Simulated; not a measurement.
# Cu2Sb2, PBE +U: a self-consistent calculation at fixed positions

Program: an electronic-structure code (development build), plane waves with its own PAW datasets. The cell is a known structure type with other elements put in, then strained and with its atoms displaced. It was generated, and needn't be a real material.

## Input

Lengths are in Å, energies in eV and positions fractional. Keys for the starting density, mixing and convergence are left out.

```yaml
crystal:
  lattice:
    - [4.29867, -0.069834, 0.006089]
    - [-2.209813, 3.692771, 0.115494]
    - [0.007723, 0.173611, 5.329442]
  atoms:
    - { symbol: Cu, position: [0.026151, 0.028953, 0.995836], spin: 1.0 }
    - { symbol: Cu, position: [0.027293, 0.986319, 0.490521], spin: 1.0 }
    - { symbol: Sb, position: [0.293225, 0.638567, 0.271171] }
    - { symbol: Sb, position: [0.609387, 0.303265, 0.760124] }
kpoints:
  mp_grid: { grid: [5, 5, 4], shift: [0.5, 0.5, 0.5] }
magnetization:
  spin_polarized: true
scf:
  occupations: { method: fermi_dirac }
hamiltonian:
  pseudopotentials: { kind: paw }
  xc: pbe
  hubbard:
    sites: [{ species: Cu, l: d, u_eff: 5.97 }]
    projectors: all-electron-ortho-atomic
basis:
  ecutwfc: 420
```

## Result

- Free energy: -26217.6102 eV per cell, -6554.4026 eV per atom (its zero depends on the PAW datasets)
- Energy extrapolated to zero smearing: -26217.5775 eV per cell
- Valence electrons: 68
- k-points at the start of the run: 50
- Spin: collinear, with every site's spin moment under 0.01 μB

Electrons near each atom are the smooth valence density's integral over a sphere (radii in Å: Cu 1.40, Sb 1.40). The spheres may overlap, only waves up to 11 Å⁻¹ are summed, and the values aren't ionic charges.

| Atom | Electrons |
|---|---|
| Cu 1 | 18.62 |
| Cu 2 | 18.66 |
| Sb 3 | 13.03 |
| Sb 4 | 13.05 |

Long-wave Fourier components of the smooth valence density, as its integral over the cell times exp(-iG·r), in electrons:

| h k l | d, Å | Re | Im |
|---|---|---|---|
| 0 0 1 | 5.321 | -0.82 | -0.49 |
| 1 -1 0 | 3.758 | 21.8 | -4.96 |
| 1 0 0 | 3.651 | 20.5 | -8.65 |
| 0 1 0 | 3.651 | 21.3 | -3.35 |
| 1 -1 -1 | 3.113 | -14.7 | 1.03 |
| 0 1 1 | 3.106 | 16.0 | -3.12 |
| 1 0 1 | 3.063 | -14.4 | -3.40 |
| 1 -1 1 | 3.028 | 16.4 | 3.92 |
| 1 0 -1 | 2.961 | 13.8 | 6.42 |
| 0 1 -1 | 2.923 | -14.4 | -7.43 |
| 0 0 2 | 2.660 | 11.8 | 5.48 |
| 0 1 2 | 2.220 | 30.0 | 0.83 |
| 1 -1 -2 | 2.202 | 30.0 | -2.82 |
| 1 0 2 | 2.188 | 32.1 | -1.18 |

This state isn't known to be the ground state.
